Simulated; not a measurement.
# Ca2C2O6, PBE: a self-consistent calculation at fixed positions

Program: an electronic-structure code (development build), plane waves with its own PAW datasets. The cell is strained, with displaced atoms. It was generated, and needn't be a real material.

## Input

Lengths are in Å, energies in eV and positions fractional. Keys for the starting density, mixing and convergence are left out.

```yaml
crystal:
  lattice:
    - [2.478473, 4.292194, -0.000583]
    - [-2.478192, 4.292032, 8.1e-05]
    - [-0.000863, -2.861744, 5.738492]
  atoms:
    - { symbol: Ca, position: [0.994865, 0.008963, 0.028182] }
    - { symbol: Ca, position: [0.496651, 0.480738, 0.503911] }
    - { symbol: C, position: [0.254796, 0.2355, 0.762597] }
    - { symbol: C, position: [0.751783, 0.737992, 0.261213] }
    - { symbol: O, position: [0.50201, 0.990026, 0.737289] }
    - { symbol: O, position: [0.187815, 0.479005, 0.742182] }
    - { symbol: O, position: [0.998058, 0.289902, 0.750012] }
    - { symbol: O, position: [0.497665, 0.025856, 0.250396] }
    - { symbol: O, position: [0.735066, 0.490348, 0.253225] }
    - { symbol: O, position: [0.971767, 0.748201, 0.247647] }
kpoints:
  mp_grid: { grid: [4, 4, 3], shift: [0.0, 0.0, 0.0] }
magnetization:
  spin_polarized: false
scf:
  occupations: { method: cold, width: 0.1736 }
  lower_state_search: "off"
hamiltonian:
  pseudopotentials: { kind: paw }
  xc: pbe
basis:
  ecutwfc: 420
```

## Result

- Free energy: -7541.0758 eV per cell, -754.1076 eV per atom (its zero depends on the PAW datasets)
- Energy extrapolated to zero smearing: -7541.0758 eV per cell
- Valence electrons: 64
- k-points at the start of the run: 26
- Spin: not polarised

Electrons near each atom are the smooth valence density's integral over a sphere (radii in Å: Ca 1.40, C 1.06, O 0.95). The spheres may overlap, only waves up to 11 Å⁻¹ are summed, and the values aren't ionic charges.

| Atom | Electrons |
|---|---|
| Ca 1 | 8.49 |
| Ca 2 | 8.55 |
| C 3 | 7.70 |
| C 4 | 6.50 |
| O 5 | 6.06 |
| O 6 | 6.34 |
| O 7 | 6.32 |
| O 8 | 5.92 |
| O 9 | 6.05 |
| O 10 | 6.22 |

Long-wave Fourier components of the smooth valence density, as the integral over the cell of the density times exp(-iG·r), in electrons:

| h k l | d, Å | Re | Im |
|---|---|---|---|
| 0 0 1 | 5.738 | -0.89 | -1.13 |
| 0 1 0 | 4.165 | -1.28 | -2.67 |
| 1 0 0 | 4.165 | 1.30 | 1.40 |
| 1 1 -1 | 4.165 | -1.03 | 3.51 |
| 1 0 -1 | 3.842 | -1.77 | -1.00 |
| 0 1 -1 | 3.841 | -0.93 | 2.27 |
| 1 1 0 | 3.841 | -5.68 | 0.43 |
| 0 1 1 | 3.039 | 23.5 | -1.67 |
| 1 1 -2 | 3.039 | 26.7 | 2.86 |
| 1 0 1 | 3.039 | 25.1 | 1.18 |
| 0 0 2 | 2.869 | -19.8 | -2.64 |
| 1 0 -2 | 2.686 | -1.10 | 0.20 |
| 1 1 1 | 2.686 | 1.58 | -4.61 |
| 0 1 -2 | 2.686 | 0.82 | 2.19 |

This state isn't known to be the ground state.
